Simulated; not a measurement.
# Rh6Pa2, r2SCAN: a self-consistent calculation at fixed positions

Program: an electronic-structure code (development build), plane waves with its own PAW datasets. The cell is strained, with displaced atoms. It was generated, and needn't be a real material.

## Input

Lengths are in Å, energies in eV and positions fractional. Keys for the starting density, mixing and convergence are left out.

```yaml
crystal:
  lattice:
    - [4.108538, -0.08386, -4.145061]
    - [-0.119487, 3.998622, -0.035627]
    - [3.857974, -0.155115, 3.894497]
  atoms:
    - { symbol: Rh, position: [0.248454, 0.522919, 0.765154] }
    - { symbol: Rh, position: [0.743191, 0.500762, 0.261873] }
    - { symbol: Rh, position: [0.978592, 0.960204, 0.495209] }
    - { symbol: Rh, position: [0.512622, 9.0e-06, 0.002319] }
    - { symbol: Rh, position: [0.236551, 0.495013, 0.244741] }
    - { symbol: Rh, position: [0.759748, 0.540562, 0.739115] }
    - { symbol: Pa, position: [0.01011, 0.988554, 0.007578] }
    - { symbol: Pa, position: [0.490953, 0.987297, 0.493056] }
kpoints:
  mp_grid: { grid: [3, 5, 4], shift: [0.5, 0.5, 0.0] }
magnetization:
  spin_polarized: false
scf:
  occupations: { method: methfessel_paxton, width: 0.0574 }
  lower_state_search: "off"
hamiltonian:
  pseudopotentials: { kind: paw }
  xc: r2scan
basis:
  ecutwfc: 500
```

## Result

- Free energy: -65812.9888 eV per cell, -8226.6236 eV per atom (its zero depends on the PAW datasets)
- Energy extrapolated to zero smearing: -65812.9887 eV per cell
- Valence electrons: 128
- k-points at the start of the run: 31
- Spin: not polarised

Electrons near each atom are the smooth valence density's integral over a sphere (radii in Å: Rh 1.40, Pa 1.40). The spheres may overlap, only waves up to 11 Å⁻¹ are summed, and the values aren't ionic charges.

| Atom | Electrons |
|---|---|
| Rh 1 | 16.54 |
| Rh 2 | 16.59 |
| Rh 3 | 16.62 |
| Rh 4 | 16.53 |
| Rh 5 | 16.61 |
| Rh 6 | 16.58 |
| Pa 7 | 10.07 |
| Pa 8 | 9.99 |

Long-wave Fourier components of the smooth valence density, as its integral over the cell times exp(-iG·r), in electrons:

| h k l | d, Å | Re | Im |
|---|---|---|---|
| 1 0 0 | 5.834 | 1.59 | 2.04 |
| 0 0 1 | 5.475 | -0.20 | -1.56 |
| 1 0 -1 | 4.013 | -11.7 | -4.46 |
| 0 1 0 | 3.993 | -11.7 | 9.14 |
| 1 0 1 | 3.972 | -11.6 | -4.13 |
| 1 -1 0 | 3.341 | 0.33 | -0.94 |
| 0 1 -1 | 3.315 | 5.33 | -2.47 |
| 1 1 0 | 3.250 | -3.66 | 4.93 |
| 0 1 1 | 3.143 | -4.10 | -3.30 |
| 2 0 0 | 2.917 | -12.4 | -0.57 |
| 1 -1 1 | 2.905 | -12.5 | 4.37 |
| 1 1 -1 | 2.860 | -10.8 | 1.53 |
| 1 -1 -1 | 2.802 | -12.3 | 3.69 |
| 0 0 2 | 2.738 | -11.7 | 1.64 |

This state isn't known to be the ground state.
